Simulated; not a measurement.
# Na2O2C2N2, PBE: a self-consistent calculation at fixed positions

Program: an electronic-structure code (development build), plane waves with its own PAW datasets. The cell is strained, with displaced atoms. It was generated, and needn't be a real material.

## Input

Lengths are in Å, energies in eV and positions fractional. Keys for the starting density, mixing and convergence are left out.

```yaml
crystal:
  lattice:
    - [2.354465, -4.856668, -3.024099]
    - [-0.003696, 1.89737, -3.036854]
    - [5.462718, 0.001234, 0.007399]
  atoms:
    - { symbol: Na, position: [0.000232, 0.503793, 0.507596] }
    - { symbol: Na, position: [0.497691, 0.997787, 0.503451] }
    - { symbol: O, position: [0.075975, 0.994379, 0.75897] }
    - { symbol: O, position: [0.580503, 0.499953, 0.759485] }
    - { symbol: C, position: [0.007139, 0.001002, 0.987452] }
    - { symbol: C, position: [0.506786, 0.503845, 0.983871] }
    - { symbol: "N", position: [0.425097, 0.499505, 0.223732] }
    - { symbol: "N", position: [0.925601, 0.991322, 0.226045] }
kpoints:
  mp_grid: { grid: [3, 5, 4], shift: [0.0, 0.0, 0.0] }
magnetization:
  spin_polarized: false
scf:
  occupations: { method: fermi_dirac, width: 0.1108 }
  lower_state_search: "off"
hamiltonian:
  pseudopotentials: { kind: paw }
  xc: pbe
basis:
  ecutwfc: 420
```

## Result

- Free energy: -5379.5274 eV per cell, -672.4409 eV per atom (its zero depends on the PAW datasets)
- Energy extrapolated to zero smearing: -5379.5274 eV per cell
- Valence electrons: 48
- k-points at the start of the run: 31
- Spin: not polarised

Electrons near each atom are the smooth valence density's integral over a sphere (radii in Å: Na 1.40, O 0.95, C 1.06, N 1.02). The spheres may overlap, only waves up to 11 Å⁻¹ are summed, and the values aren't ionic charges.

| Atom | Electrons |
|---|---|
| Na 1 | 8.32 |
| Na 2 | 8.30 |
| O 3 | 6.12 |
| O 4 | 6.16 |
| C 5 | 5.79 |
| C 6 | 5.89 |
| N 7 | 5.30 |
| N 8 | 5.30 |

Long-wave Fourier components of the smooth valence density, as its integral over the cell times exp(-iG·r), in electrons:

| h k l | d, Å | Re | Im |
|---|---|---|---|
| 1 0 0 | 5.723 | 0.09 | -0.01 |
| 0 0 1 | 5.054 | -7.49 | 2.82 |
| 1 0 1 | 4.799 | -0.21 | 0.31 |
| 0 1 0 | 3.581 | -0.01 | 0.69 |
| 1 0 -1 | 3.228 | 0.08 | -0.10 |
| 1 -1 0 | 3.037 | 5.12 | -1.67 |
| 1 1 0 | 3.034 | 5.07 | -1.01 |
| 2 0 1 | 3.032 | 4.91 | 1.63 |
| 0 1 -1 | 2.924 | -0.07 | 0.04 |
| 0 1 1 | 2.920 | -0.06 | -0.40 |
| 1 -1 1 | 2.873 | 25.5 | 1.73 |
| 1 1 1 | 2.867 | 25.5 | 1.86 |
| 2 0 0 | 2.862 | 25.8 | -1.99 |
| 1 0 2 | 2.725 | -0.17 | -0.57 |

This state isn't known to be the ground state.
